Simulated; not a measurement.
# S4Ca2Nb2, PBE +U with spin-orbit coupling: a self-consistent calculation at fixed positions

Program: an electronic-structure code (development build), plane waves with its own PAW datasets. The cell is a known structure type with other elements put in, then strained and with its atoms displaced. It was generated, and needn't be a real material.

## Input

Lengths are in Å, energies in eV and positions fractional. Keys for the starting density, mixing and convergence are left out.

```yaml
crystal:
  lattice:
    - [1.976264, 3.152341, -0.046178]
    - [-1.743113, 3.01773, -0.025419]
    - [-0.080392, -0.160084, 13.640745]
  atoms:
    - { symbol: S, position: [0.38723, 0.300198, 0.127003] }
    - { symbol: S, position: [0.674986, 0.690485, 0.619531] }
    - { symbol: S, position: [0.344193, 0.357667, 0.370231] }
    - { symbol: S, position: [0.63133, 0.661359, 0.871869] }
    - { symbol: Ca, position: [0.005318, 0.998086, 0.004785] }
    - { symbol: Ca, position: [0.033971, 0.954327, 0.507017] }
    - { symbol: Nb, position: [0.01874, 0.005429, 0.248562], spin: 1, spin_axis: [-0.00589, -0.01173, 0.99991] }
    - { symbol: Nb, position: [0.979918, 0.032596, 0.739163], spin: -1, spin_axis: [-0.00589, -0.01173, 0.99991] }
kpoints:
  mp_grid: { grid: [6, 6, 2], shift: [0.0, 0.5, 0.0] }
magnetization:
  noncollinear: true
  spin_orbit: true
scf:
  occupations: { method: gaussian, width: 0.0401 }
hamiltonian:
  pseudopotentials: { kind: paw_fr }
  xc: pbe
  hubbard:
    sites: [{ species: Nb, l: d, u_eff: 3.28 }]
    projectors: all-electron-ortho-atomic
basis:
  ecutwfc: 420
```

## Result

- Free energy: -16351.0055 eV per cell, -2043.8757 eV per atom (its zero depends on the PAW datasets)
- Energy extrapolated to zero smearing: -16351.0055 eV per cell
- Valence electrons: 70
- k-points at the start of the run: 72
- Spin: spinor wavefunctions
- Total spin moment of the cell: about (0.0, 0.1, 0.0) μB

Electrons near each atom are the smooth valence density's integral over a sphere (radii in Å: S 1.32, Ca 1.40, Nb 1.40). The spheres may overlap, only waves up to 11 Å⁻¹ are summed, and the values aren't ionic charges. The spin moments are the program's own, under a smooth weight round each atom that overlaps its neighbours', so an atom can show some of a neighbour's spin and they needn't add up to the total.

| Atom | Electrons | Spin moment (x, y, z), μB |
|---|---|---|
| S 1 | 5.52 | 0.00, 0.00, 0.02 |
| S 2 | 5.59 | 0.00, 0.00, -0.03 |
| S 3 | 5.47 | 0.00, 0.00, 0.03 |
| S 4 | 5.42 | 0.00, 0.00, -0.01 |
| Ca 5 | 8.65 | 0.00, 0.00, 0.01 |
| Ca 6 | 8.75 | 0.00, 0.00, -0.01 |
| Nb 7 | 11.14 | 0.01, 0.00, 0.58 |
| Nb 8 | 11.12 | -0.01, 0.05, -0.58 |

Eigenvalues of the Hubbard occupation matrices (spin and orbital together):

- Nb 7 4d: 0.17 0.17 0.20 0.22 0.23 0.24 0.25 0.76 0.90 0.93
- Nb 8 4d: 0.15 0.16 0.17 0.21 0.22 0.24 0.25 0.80 0.92 0.93

Long-wave Fourier components of the smooth valence density, as its integral over the cell times exp(-iG·r), in electrons:

| h k l | d, Å | Re | Im |
|---|---|---|---|
| 0 0 1 | 13.637 | -0.88 | -0.14 |
| 0 0 2 | 6.819 | -5.40 | -2.96 |
| 0 0 3 | 4.546 | 1.32 | 1.02 |
| 0 0 4 | 3.409 | 14.4 | -0.40 |
| 1 0 0 | 3.288 | 19.2 | -0.98 |
| 1 0 -1 | 3.211 | 7.11 | 0.40 |
| 1 0 1 | 3.181 | -9.39 | 1.38 |
| 0 1 0 | 3.080 | 20.0 | 0.22 |
| 1 1 0 | 3.078 | 20.9 | -0.82 |
| 1 1 -1 | 3.017 | -6.04 | -0.51 |
| 0 1 -1 | 3.006 | 5.68 | -2.16 |
| 0 1 1 | 3.002 | -5.37 | -2.00 |
| 1 1 1 | 2.988 | 6.46 | -1.17 |
| 1 0 -2 | 2.986 | -2.99 | 0.76 |

This state isn't known to be the ground state.
